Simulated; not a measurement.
# Pt6Er6In6, PBE: a self-consistent calculation at fixed positions

Program: an electronic-structure code (development build), plane waves with its own PAW datasets. The cell is a slab in vacuum. It was generated, and needn't be a real material.

## Input

Lengths are in Å, energies in eV and positions fractional. Keys for the starting density, mixing and convergence are left out.

```yaml
crystal:
  lattice:
    - [7.679867, 0.0, 0.0]
    - [-3.503139, 7.485697, 0.0]
    - [0.0, 0.0, 15.698745]
  atoms:
    - { symbol: Pt, position: [0.232242, 0.462537, 0.17715] }
    - { symbol: Pt, position: [0.136137, 0.215094, 0.3906] }
    - { symbol: Pt, position: [0.636134, 0.208124, 0.088628] }
    - { symbol: Pt, position: [0.482243, 0.944979, 0.324695] }
    - { symbol: Er, position: [0.5273, 0.843867, 0.134483] }
    - { symbol: Er, position: [0.311197, 0.535004, 0.34811] }
    - { symbol: Er, position: [0.413736, 0.413615, 0.003433] }
    - { symbol: Er, position: [0.321534, 0.161456, 0.217403] }
    - { symbol: Er, position: [0.954982, 0.531177, 0.078966] }
    - { symbol: Er, position: [0.850086, 0.251437, 0.270215] }
    - { symbol: Pt, position: [0.903647, 0.792729, 0.134743] }
    - { symbol: Pt, position: [0.805347, 0.561353, 0.355995] }
    - { symbol: In, position: [0.203653, 0.943209, 0.044642] }
    - { symbol: In, position: [0.08744, 0.706383, 0.246715] }
    - { symbol: In, position: [0.666261, 0.538103, 0.20003] }
    - { symbol: In, position: [0.738084, 0.772213, 0.001726] }
    - { symbol: In, position: [0.946114, 0.174348, 0.099015] }
    - { symbol: In, position: [0.829097, 0.889258, 0.277784] }
kpoints:
  mp_grid: { grid: [3, 3, 1], shift: [0.0, 0.5, 0.0] }
magnetization:
  spin_polarized: false
scf:
  occupations: { method: fermi_dirac }
  lower_state_search: "off"
hamiltonian:
  pseudopotentials: { kind: paw }
  xc: pbe
basis:
  ecutwfc: 420
```

## Result

- Free energy: -181243.3727 eV per cell, -10069.0763 eV per atom (its zero depends on the PAW datasets)
- Energy extrapolated to zero smearing: -181241.6132 eV per cell
- Valence electrons: 318
- k-points at the start of the run: 5
- Spin: not polarised

Electrons near each atom are the smooth valence density's integral over a sphere (radii in Å: Pt 1.40, Er 1.40, In 1.40). The spheres may overlap, only waves up to 11 Å⁻¹ are summed, and the values aren't ionic charges.

| Atom | Electrons |
|---|---|
| Pt 1 | 17.05 |
| Pt 2 | 16.90 |
| Pt 3 | 17.02 |
| Pt 4 | 16.82 |
| Er 5 | 20.07 |
| Er 6 | 20.14 |
| Er 7 | 19.94 |
| Er 8 | 19.97 |
| Er 9 | 20.32 |
| Er 10 | 20.03 |
| Pt 11 | 17.68 |
| Pt 12 | 16.90 |
| In 13 | 11.54 |
| In 14 | 11.72 |
| In 15 | 11.85 |
| In 16 | 11.69 |
| In 17 | 11.67 |
| In 18 | 11.61 |

Long-wave Fourier components of the smooth valence density, as the integral over the cell of the density times exp(-iG·r), in electrons:

| h k l | d, Å | Re | Im |
|---|---|---|---|
| 0 0 1 | 15.699 | 83.0 | -214 |
| 0 0 2 | 7.849 | -38.4 | -42.0 |
| 0 1 0 | 7.486 | -26.0 | -4.10 |
| 1 0 0 | 6.956 | 5.44 | 3.51 |
| 0 1 1 | 6.757 | -6.21 | 19.8 |
| 0 1 -1 | 6.757 | -0.07 | -1.97 |
| 1 -1 0 | 6.707 | 12.7 | 7.74 |
| 1 0 1 | 6.360 | -5.06 | 6.65 |
| 1 0 -1 | 6.360 | -9.73 | 27.6 |
| 1 -1 1 | 6.167 | 16.1 | -10.4 |
| 1 -1 -1 | 6.167 | -4.88 | -25.5 |
| 0 1 2 | 5.417 | -0.32 | -10.6 |
| 0 1 -2 | 5.417 | -17.9 | 11.3 |
| 0 0 3 | 5.233 | 36.7 | -33.4 |

This state isn't known to be the ground state. Spin polarisation was switched off, and a magnetic state may lie much lower.
